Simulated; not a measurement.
# Pd9La3, a composed functional: a self-consistent calculation at fixed positions

Program: an electronic-structure code (development build), plane waves with its own PAW datasets. The cell is a known structure type with other elements put in, at an estimated volume. It was generated, and needn't be a real material.

## Input

Lengths are in Å, energies in eV and positions fractional. Keys for the starting density, mixing and convergence are left out.

```yaml
crystal:
  lattice:
    - [2.709981, 4.693823, 0.0]
    - [-2.709981, 4.693823, 0.0]
    - [-2.709981, 1.564604, 8.975602]
  atoms:
    - { symbol: Pd, position: [0.5831, 0.8338, 0.2487] }
    - { symbol: Pd, position: [0.5831, 0.3344, 0.2487] }
    - { symbol: Pd, position: [0.0825, 0.3344, 0.2487] }
    - { symbol: Pd, position: [0.4169, 0.1662, 0.7513] }
    - { symbol: Pd, position: [0.9175, 0.6656, 0.7513] }
    - { symbol: Pd, position: [0.4169, 0.6656, 0.7513] }
    - { symbol: La, position: [0.1414, 0.7172, 0.4242] }
    - { symbol: La, position: [0.8586, 0.2828, 0.5758] }
    - { symbol: Pd, position: [0.5, 0.0, 0.5] }
    - { symbol: Pd, position: [0.3336, 0.3328, 0.0008] }
    - { symbol: Pd, position: [0.6664, 0.6672, 0.9992] }
    - { symbol: La, position: [0.0, 0.0, 0.0] }
kpoints:
  mp_grid: { grid: [4, 4, 2], shift: [0.0, 0.5, 0.5] }
magnetization:
  spin_polarized: false
scf:
  occupations: { method: fermi_dirac }
  lower_state_search: "off"
hamiltonian:
  pseudopotentials: { kind: paw }
  xc: { exchange: r2scan, correlation: pbe }
basis:
  ecutwfc: 500
```

## Result

- Free energy: -81668.7404 eV per cell, -6805.7284 eV per atom (its zero depends on the PAW datasets)
- Energy extrapolated to zero smearing: -81668.6589 eV per cell
- Valence electrons: 195
- k-points at the start of the run: 10
- Spin: not polarised

Electrons near each atom are the smooth valence density's integral over a sphere (radii in Å: Pd 1.40, La 1.40). The spheres may overlap, only waves up to 11 Å⁻¹ are summed, and the values aren't ionic charges.

| Atom | Electrons |
|---|---|
| Pd 1 | 17.42 |
| Pd 2 | 17.42 |
| Pd 3 | 17.42 |
| Pd 4 | 17.42 |
| Pd 5 | 17.42 |
| Pd 6 | 17.42 |
| La 7 | 8.26 |
| La 8 | 8.26 |
| Pd 9 | 17.43 |
| Pd 10 | 17.38 |
| Pd 11 | 17.38 |
| La 12 | 8.13 |

Long-wave Fourier components of the smooth valence density, as the integral over the cell of the density times exp(-iG·r), in electrons:

| h k l | d, Å | Re | Im |
|---|---|---|---|
| 0 0 1 | 8.976 | 10.5 | 0.00 |
| 1 0 0 | 4.624 | -40.2 | 0.00 |
| 1 1 0 | 4.624 | -40.2 | 0.00 |
| 0 1 1 | 4.624 | -40.3 | 0.00 |
| 0 0 2 | 4.488 | -29.8 | 0.00 |
| 1 0 -1 | 4.432 | -11.1 | 0.00 |
| 0 1 0 | 4.432 | -11.1 | 0.00 |
| 1 1 1 | 4.432 | -11.1 | 0.00 |
| 1 1 -1 | 3.850 | 8.78 | 0.00 |
| 1 0 1 | 3.850 | 8.78 | 0.00 |
| 0 1 2 | 3.850 | 8.79 | 0.00 |
| 1 0 -2 | 3.538 | -1.21 | 0.00 |
| 0 1 -1 | 3.538 | -1.20 | 0.00 |
| 1 1 2 | 3.538 | -1.21 | 0.00 |

This state isn't known to be the ground state.
